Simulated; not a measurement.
# Os2Se4, r2SCANh: a self-consistent calculation at fixed positions

Program: an electronic-structure code (development build), plane waves with its own PAW datasets. The cell is a known structure type with other elements put in, at an estimated volume. It was generated, and needn't be a real material.

## Input

Lengths are in Å, energies in eV and positions fractional. Keys for the starting density, mixing and convergence are left out.

```yaml
crystal:
  lattice:
    - [3.54513844, 3.09541119, 0.0]
    - [3.54513844, -3.09541119, 0.0]
    - [0.0, 0.0, -9.94058386]
  atoms:
    - { symbol: Os, position: [0.0, 0.0, 0.5], spin: 2.0 }
    - { symbol: Os, position: [0.5, 0.5, 0.0], spin: 2.0 }
    - { symbol: Se, position: [0.2, 0.8, 0.8719] }
    - { symbol: Se, position: [0.3, 0.7, 0.3719] }
    - { symbol: Se, position: [0.8, 0.2, 0.1281] }
    - { symbol: Se, position: [0.7, 0.3, 0.6281] }
kpoints:
  mp_grid: { grid: [2, 2, 1], shift: [0, 0, 0] }
magnetization:
  spin_polarized: true
scf:
  occupations: { method: methfessel_paxton, width: 0.0114 }
hamiltonian:
  pseudopotentials: { kind: paw }
  xc: r2scanh
basis:
  ecutwfc: 500
```

## Result

The hybrid ran on the mesh above. Its free energy and density were then corrected to a 4×4×2 mesh, by adding the change that an r2SCAN run showed between the two meshes.

- Free energy: -44694.2205 eV per cell, -7449.0367 eV per atom (its zero depends on the PAW datasets)
- Valence electrons: 96
- k-points at the start of the run: 3
- Spin: collinear
- Total spin moment of the cell: about 4.0 μB

Electrons near each atom are the smooth valence density's integral over a sphere (radii in Å: Os 1.40, Se 1.40). The spheres may overlap, only waves up to 11 Å⁻¹ are summed, and the values aren't ionic charges. The spin moments are the program's own, from other spheres that don't overlap.

| Atom | Electrons | Spin moment, μB |
|---|---|---|
| Os 1 | 14.58 | 1.25 |
| Os 2 | 14.58 | 1.25 |
| Se 3 | 15.01 | -0.11 |
| Se 4 | 15.01 | -0.11 |
| Se 5 | 15.01 | -0.11 |
| Se 6 | 15.01 | -0.11 |

Long-wave Fourier components of the smooth valence density, as the integral over the cell of the density times exp(-iG·r), in electrons:

| h k l | d, Å | Re | Im |
|---|---|---|---|
| 0 0 2 | 4.970 | 23.2 | 0.00 |
| 0 1 1 | 4.222 | -12.3 | 0.00 |
| 0 1 -1 | 4.222 | -12.3 | 0.00 |
| 1 0 1 | 4.222 | -12.3 | 0.00 |
| 1 0 -1 | 4.222 | -12.3 | 0.00 |
| 1 1 0 | 3.545 | 68.5 | 0.00 |
| 0 1 2 | 3.401 | -44.5 | 0.00 |
| 0 1 -2 | 3.401 | 44.5 | 0.00 |
| 1 0 2 | 3.401 | 44.5 | 0.00 |
| 1 0 -2 | 3.401 | -44.5 | 0.00 |
| 1 -1 0 | 3.095 | -17.3 | 0.00 |
| 1 -1 1 | 2.955 | 17.8 | 0.00 |
| 1 -1 -1 | 2.955 | -17.8 | 0.00 |
| 1 1 2 | 2.886 | 15.8 | 0.00 |

This state isn't known to be the ground state. The atoms' spin moments are those before the correction to the finer mesh.
